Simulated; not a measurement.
# ZnWO6Sr2, PBE: a self-consistent calculation at fixed positions

Program: an electronic-structure code (development build), plane waves with its own PAW datasets. The cell is a slab in vacuum. It was generated, and needn't be a real material.

## Input

Lengths are in Å, energies in eV and positions fractional. Keys for the starting density, mixing and convergence are left out.

```yaml
crystal:
  lattice:
    - [5.681433, 0.0, 0.0]
    - [2.815426, -5.067753, 0.0]
    - [0.0, 0.0, 20.28894682]
  atoms:
    - { symbol: Zn, position: [0.582841, 0.635898, 0.47861659] }
    - { symbol: W, position: [0.252596, 0.300889, 0.58105268] }
    - { symbol: O, position: [0.298218, 0.797064, 0.42426797] }
    - { symbol: O, position: [0.765483, 0.327636, 0.42532279] }
    - { symbol: O, position: [0.919154, 0.500861, 0.52461808] }
    - { symbol: O, position: [0.450973, 0.921635, 0.52408741] }
    - { symbol: O, position: [0.453185, 0.486506, 0.52145035] }
    - { symbol: O, position: [0.732736, 0.784956, 0.42052548] }
    - { symbol: Sr, position: [0.299936, 0.276305, 0.41894733] }
    - { symbol: Sr, position: [0.934405, 0.982736, 0.52258029] }
kpoints:
  mp_grid: { grid: [4, 4, 1], shift: [0.5, 0.0, 0.0] }
magnetization:
  spin_polarized: false
scf:
  occupations: { method: methfessel_paxton, width: 0.0357 }
  lower_state_search: "off"
hamiltonian:
  pseudopotentials: { kind: paw }
  xc: pbe
efield:
  axis: 3
  dipole_correction: true
basis:
  ecutwfc: 420
```

## Result

- Free energy: -24186.3612 eV per cell, -2418.6361 eV per atom (its zero depends on the PAW datasets)
- Energy extrapolated to zero smearing: -24186.3622 eV per cell
- Valence electrons: 82
- k-points at the start of the run: 8
- Spin: not polarised

Electrons near each atom are the smooth valence density's integral over a sphere (radii in Å: Zn 1.40, W 1.40, O 0.95, Sr 1.40). The spheres may overlap, only waves up to 11 Å⁻¹ are summed, and the values aren't ionic charges.

| Atom | Electrons |
|---|---|
| Zn 1 | 14.25 |
| W 2 | 12.03 |
| O 3 | 5.50 |
| O 4 | 5.47 |
| O 5 | 5.58 |
| O 6 | 5.62 |
| O 7 | 5.69 |
| O 8 | 5.43 |
| Sr 9 | 7.94 |
| Sr 10 | 8.00 |

Long-wave Fourier components of the smooth valence density, as its integral over the cell times exp(-iG·r), in electrons:

| h k l | d, Å | Re | Im |
|---|---|---|---|
| 0 0 1 | 20.289 | -75.5 | -4.01 |
| 0 0 2 | 10.145 | 58.4 | 6.77 |
| 0 0 3 | 6.763 | -36.1 | -7.19 |
| 0 0 4 | 5.072 | 14.8 | 4.78 |
| 0 1 0 | 5.068 | -10.1 | -0.69 |
| 1 0 0 | 4.966 | -12.0 | -4.27 |
| 1 1 0 | 4.945 | -7.84 | -9.93 |
| 0 1 1 | 4.917 | 14.4 | -1.00 |
| 0 1 -1 | 4.917 | 4.41 | -0.43 |
| 1 0 1 | 4.824 | 16.5 | 5.79 |
| 1 0 -1 | 4.824 | 6.37 | -0.27 |
| 1 1 1 | 4.805 | 2.40 | 6.43 |
| 1 1 -1 | 4.805 | 9.76 | 13.5 |
| 0 1 2 | 4.534 | -16.2 | 4.50 |

This state isn't known to be the ground state.
